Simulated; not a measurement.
# S6CoGaSr2, PBE: a self-consistent calculation at fixed positions

Program: an electronic-structure code (development build), plane waves with its own PAW datasets. The cell is disordered. It was generated, and needn't be a real material.

## Input

Lengths are in Å, energies in eV and positions fractional. Keys for the starting density, mixing and convergence are left out.

```yaml
crystal:
  lattice:
    - [5.675639, 4.119588, 0.699015]
    - [-1.504861, 5.17365, 0.231905]
    - [-1.20393, 0.257507, 5.762624]
  atoms:
    - { symbol: S, position: [0.442331, 0.259001, 0.145768] }
    - { symbol: S, position: [0.524083, 0.641425, 0.964484] }
    - { symbol: S, position: [0.870933, 0.315974, 0.068132] }
    - { symbol: S, position: [0.744167, 0.103828, 0.702811] }
    - { symbol: Co, position: [0.530344, 0.853328, 0.548642] }
    - { symbol: Ga, position: [0.045557, 0.055128, 0.474126] }
    - { symbol: Sr, position: [0.306883, 0.437077, 0.625396] }
    - { symbol: Sr, position: [0.053899, 0.736299, 0.072257] }
    - { symbol: S, position: [0.655, 0.441175, 0.35948] }
    - { symbol: S, position: [0.880948, 0.461895, 0.667676] }
kpoints:
  mp_grid: { grid: [3, 4, 3], shift: [0.5, 0.0, 0.0] }
magnetization:
  spin_polarized: false
scf:
  occupations: { method: fermi_dirac }
  lower_state_search: "off"
hamiltonian:
  pseudopotentials: { kind: paw }
  xc: pbe
basis:
  ecutwfc: 420
```

## Result

- Free energy: -21409.6238 eV per cell, -2140.9624 eV per atom (its zero depends on the PAW datasets)
- Energy extrapolated to zero smearing: -21409.5070 eV per cell
- Valence electrons: 86
- k-points at the start of the run: 19
- Spin: not polarised

Electrons near each atom are the smooth valence density's integral over a sphere (radii in Å: S 1.32, Co 1.39, Ga 1.40, Sr 1.40). The spheres may overlap, only waves up to 11 Å⁻¹ are summed, and the values aren't ionic charges.

| Atom | Electrons |
|---|---|
| S 1 | 5.21 |
| S 2 | 5.28 |
| S 3 | 5.40 |
| S 4 | 5.36 |
| Co 5 | 16.24 |
| Ga 6 | 11.92 |
| Sr 7 | 8.13 |
| Sr 8 | 8.07 |
| S 9 | 5.40 |
| S 10 | 5.39 |

Long-wave Fourier components of the smooth valence density, as its integral over the cell times exp(-iG·r), in electrons:

| h k l | d, Å | Re | Im |
|---|---|---|---|
| 1 0 0 | 6.596 | -5.05 | 4.55 |
| 0 0 1 | 5.806 | -19.5 | 5.27 |
| 0 1 0 | 5.002 | 2.80 | 2.14 |
| 1 1 0 | 4.895 | 5.46 | -8.88 |
| 1 0 -1 | 4.584 | 8.94 | 5.74 |
| 1 0 1 | 4.163 | 5.18 | -4.70 |
| 0 1 1 | 4.143 | -18.0 | -0.97 |
| 1 1 1 | 3.920 | 4.60 | 7.18 |
| 1 1 -1 | 3.587 | 3.62 | 19.7 |
| 0 1 -1 | 3.513 | -11.6 | -1.12 |
| 1 -1 0 | 3.447 | 1.79 | 9.92 |
| 2 1 0 | 3.343 | 26.4 | 2.80 |
| 2 0 0 | 3.298 | 21.5 | -5.61 |
| 1 -1 -1 | 3.204 | 6.68 | -11.4 |

This state isn't known to be the ground state.
